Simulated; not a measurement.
# Ga6Nd2, r2SCAN: a self-consistent calculation at fixed positions

Program: an electronic-structure code (development build), plane waves with its own PAW datasets. The cell matches entry 1522433 of the Crystallography Open Database, at 0.997 times its volume per atom.

## Input

Lengths are in Å, energies in eV and positions fractional. Keys for the starting density, mixing and convergence are left out.

```yaml
crystal:
  lattice:
    - [4.67124105, 4.67124105, 0.0]
    - [4.67124105, -4.67124105, 0.0]
    - [0.0, 0.0, 4.67124105]
  atoms:
    - { symbol: Ga, position: [0.25, 0.75, 0.5], spin: 0.0 }
    - { symbol: Ga, position: [0.75, 0.25, 0.5], spin: 0.0 }
    - { symbol: Ga, position: [0.25, 0.25, 0.5], spin: 0.0 }
    - { symbol: Ga, position: [0.75, 0.75, 0.5], spin: 0.0 }
    - { symbol: Ga, position: [0.0, 0.5, 0.0], spin: 0.0 }
    - { symbol: Ga, position: [0.5, 0.0, 0.0], spin: 0.0 }
    - { symbol: Nd, position: [0.0, 0.0, 0.0], spin: 3.0 }
    - { symbol: Nd, position: [0.5, 0.5, 0.0], spin: 3.0 }
kpoints:
  mp_grid: { grid: [3, 3, 4], shift: [0.5, 0.5, 0.5] }
magnetization:
  spin_polarized: true
scf:
  occupations: { method: fermi_dirac, width: 0.0414 }
hamiltonian:
  pseudopotentials: { kind: paw }
  xc: r2scan
basis:
  ecutwfc: 500
```

## Result

- Free energy: -37434.9228 eV per cell, -4679.3653 eV per atom (its zero depends on the PAW datasets)
- Energy extrapolated to zero smearing: -37434.9074 eV per cell
- Valence electrons: 106
- k-points at the start of the run: 18 (the crystal's symmetry wasn't imposed)
- Spin: collinear
- Total spin moment of the cell: about 7.1 μB

Electrons near each atom are the smooth valence density's integral over a sphere (radii in Å: Ga 1.40, Nd 1.40). The spheres may overlap, only waves up to 11 Å⁻¹ are summed, and the values aren't ionic charges. The spin moments are the program's own, from other spheres that don't overlap.

| Atom | Electrons | Spin moment, μB |
|---|---|---|
| Ga 1 | 11.66 | 0.03 |
| Ga 2 | 11.66 | 0.03 |
| Ga 3 | 11.66 | 0.03 |
| Ga 4 | 11.66 | 0.03 |
| Ga 5 | 11.66 | -0.02 |
| Ga 6 | 11.66 | -0.01 |
| Nd 7 | 11.38 | 3.38 |
| Nd 8 | 11.38 | 3.38 |

Long-wave Fourier components of the smooth valence density, as its integral over the cell times exp(-iG·r), in electrons:

| h k l | d, Å | Re | Im |
|---|---|---|---|
| 0 0 1 | 4.671 | -2.19 | 0.00 |
| 1 1 0 | 4.671 | -2.20 | 0.00 |
| 1 -1 0 | 4.671 | -2.20 | 0.00 |
| 0 2 0 | 3.303 | -4.56 | 0.00 |
| 1 1 1 | 3.303 | -4.56 | 0.00 |
| 1 1 -1 | 3.303 | -4.57 | 0.00 |
| 1 -1 1 | 3.303 | -4.56 | 0.00 |
| 1 -1 -1 | 3.303 | -4.56 | 0.00 |
| 2 0 0 | 3.303 | -4.56 | 0.00 |
| 0 2 1 | 2.697 | 62.3 | 0.00 |
| 0 2 -1 | 2.697 | 62.3 | 0.00 |
| 2 0 1 | 2.697 | 62.3 | 0.00 |
| 2 0 -1 | 2.697 | 62.3 | 0.00 |
| 0 0 2 | 2.336 | 55.6 | 0.00 |

This state isn't known to be the ground state. An open f shell has many self-consistent states, and a run often ends in a higher one.
